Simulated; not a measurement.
# RhS4Mo2, PBEsol with spin-orbit coupling: a self-consistent calculation at fixed positions

Program: an electronic-structure code (development build), plane waves with its own PAW datasets. The cell is a known structure type with other elements put in, then strained and with its atoms displaced. It was generated, and needn't be a real material.

## Input

Lengths are in Å, energies in eV and positions fractional. Keys for the starting density, mixing and convergence are left out.

```yaml
crystal:
  lattice:
    - [0.013613, 3.257071, -0.035889]
    - [3.638515, -1.669722, 5.153352]
    - [2.937095, 0.068377, -5.224416]
  atoms:
    - { symbol: Rh, position: [0.021035, 0.007928, 0.981496], spin: 1, spin_axis: [0.49002, 0.01141, -0.87164] }
    - { symbol: S, position: [0.358907, 0.715873, 0.074027] }
    - { symbol: S, position: [0.620287, 0.256835, 0.005105] }
    - { symbol: S, position: [0.166562, 0.227781, 0.487199] }
    - { symbol: S, position: [0.944585, 0.847082, 0.577423] }
    - { symbol: Mo, position: [0.208081, 0.476466, 0.321411], spin: 2, spin_axis: [0.49002, 0.01141, -0.87164] }
    - { symbol: Mo, position: [0.801863, 0.499374, 0.676712], spin: 2, spin_axis: [0.49002, 0.01141, -0.87164] }
kpoints:
  mp_grid: { grid: [6, 3, 4], shift: [0.0, 0.5, 0.5] }
magnetization:
  noncollinear: true
  spin_orbit: true
scf:
  occupations: { method: gaussian, width: 0.0996 }
hamiltonian:
  pseudopotentials: { kind: paw_fr }
  xc: pbesol
basis:
  ecutwfc: 420
```

## Result

- Free energy: -19679.8086 eV per cell, -2811.4012 eV per atom (its zero depends on the PAW datasets)
- Energy extrapolated to zero smearing: -19679.7945 eV per cell
- Valence electrons: 69
- k-points at the start of the run: 72
- Spin: spinor wavefunctions, with every site's spin moment under 0.01 μB

Electrons near each atom are the smooth valence density's integral over a sphere (radii in Å: Rh 1.40, S 1.32, Mo 1.40). The spheres may overlap, only waves up to 11 Å⁻¹ are summed, and the values aren't ionic charges.

| Atom | Electrons |
|---|---|
| Rh 1 | 16.72 |
| S 2 | 5.30 |
| S 3 | 5.80 |
| S 4 | 5.83 |
| S 5 | 5.48 |
| Mo 6 | 13.12 |
| Mo 7 | 12.99 |

Long-wave Fourier components of the smooth valence density, as its integral over the cell times exp(-iG·r), in electrons:

| h k l | d, Å | Re | Im |
|---|---|---|---|
| 0 1 0 | 5.694 | -6.24 | -3.38 |
| 0 0 1 | 5.418 | 4.42 | 1.17 |
| 0 1 -1 | 5.183 | 21.7 | -2.54 |
| 0 1 1 | 3.287 | 15.0 | 2.78 |
| 1 -1 0 | 3.134 | 8.73 | -0.96 |
| 0 2 -1 | 3.130 | 2.05 | -7.12 |
| 1 0 0 | 3.128 | 15.9 | -3.34 |
| 0 1 -2 | 2.992 | 15.2 | -4.16 |
| 1 -1 1 | 2.889 | 19.3 | 0.54 |
| 0 2 0 | 2.847 | 16.8 | 2.08 |
| 1 0 -1 | 2.833 | 15.6 | -3.26 |
| 0 0 2 | 2.709 | 7.85 | -1.11 |
| 1 0 1 | 2.600 | -9.66 | 2.59 |
| 0 2 -2 | 2.592 | -3.51 | -5.64 |

This state isn't known to be the ground state.
